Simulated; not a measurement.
# As4Mo2, a composed functional: a self-consistent calculation at fixed positions

Program: an electronic-structure code (development build), plane waves with its own PAW datasets. The cell is a known structure type with other elements put in, at an estimated volume. It was generated, and needn't be a real material.

## Input

Lengths are in Å, energies in eV and positions fractional. Keys for the starting density, mixing and convergence are left out.

```yaml
crystal:
  lattice:
    - [0.0, 3.28152402, 0.0]
    - [4.40229796, -1.64076251, 0.0]
    - [-0.60975451, 1.64076251, -6.73975154]
  atoms:
    - { symbol: As, position: [0.138, 0.2519, 0.9759] }
    - { symbol: As, position: [0.862, 0.7481, 0.0241] }
    - { symbol: As, position: [0.5988, 0.8008, 0.6032] }
    - { symbol: As, position: [0.4012, 0.1992, 0.3968] }
    - { symbol: Mo, position: [0.8418, 0.3901, 0.7065] }
    - { symbol: Mo, position: [0.1582, 0.6099, 0.2935] }
kpoints:
  mp_grid: { grid: [6, 4, 3], shift: [0.5, 0.5, 0.0] }
magnetization:
  spin_polarized: false
scf:
  occupations: { method: gaussian, width: 0.0896 }
  lower_state_search: "off"
hamiltonian:
  pseudopotentials: { kind: paw }
  xc: { exchange: r2scan, correlation: pbe }
basis:
  ecutwfc: 500
```

## Result

- Free energy: -29391.7653 eV per cell, -4898.6275 eV per atom (its zero depends on the PAW datasets)
- Energy extrapolated to zero smearing: -29391.7623 eV per cell
- Valence electrons: 88
- k-points at the start of the run: 36
- Spin: not polarised

Electrons near each atom are the smooth valence density's integral over a sphere (radii in Å: As 1.40, Mo 1.40). The spheres may overlap, only waves up to 11 Å⁻¹ are summed, and the values aren't ionic charges.

| Atom | Electrons |
|---|---|
| As 1 | 14.53 |
| As 2 | 14.53 |
| As 3 | 14.36 |
| As 4 | 14.36 |
| Mo 5 | 12.87 |
| Mo 6 | 12.87 |

Long-wave Fourier components of the smooth valence density, as its integral over the cell times exp(-iG·r), in electrons:

| h k l | d, Å | Re | Im |
|---|---|---|---|
| 0 0 1 | 6.740 | -1.40 | 0.00 |
| 0 1 0 | 4.384 | -8.68 | 0.00 |
| 0 1 -1 | 3.837 | -4.05 | 0.00 |
| 0 1 1 | 3.533 | -0.44 | 0.00 |
| 0 0 2 | 3.370 | 11.6 | 0.00 |
| 1 0 0 | 3.017 | 5.17 | 0.00 |
| 1 -1 1 | 3.017 | 5.17 | 0.00 |
| 1 0 1 | 2.976 | 6.37 | 0.00 |
| 1 -1 0 | 2.976 | 6.37 | 0.00 |
| 0 1 -2 | 2.796 | -7.74 | 0.00 |
| 1 0 -1 | 2.575 | 36.0 | 0.00 |
| 1 -1 2 | 2.575 | 36.0 | 0.00 |
| 0 1 2 | 2.563 | 27.3 | 0.00 |
| 1 0 2 | 2.500 | 20.4 | 0.00 |

This state isn't known to be the ground state.
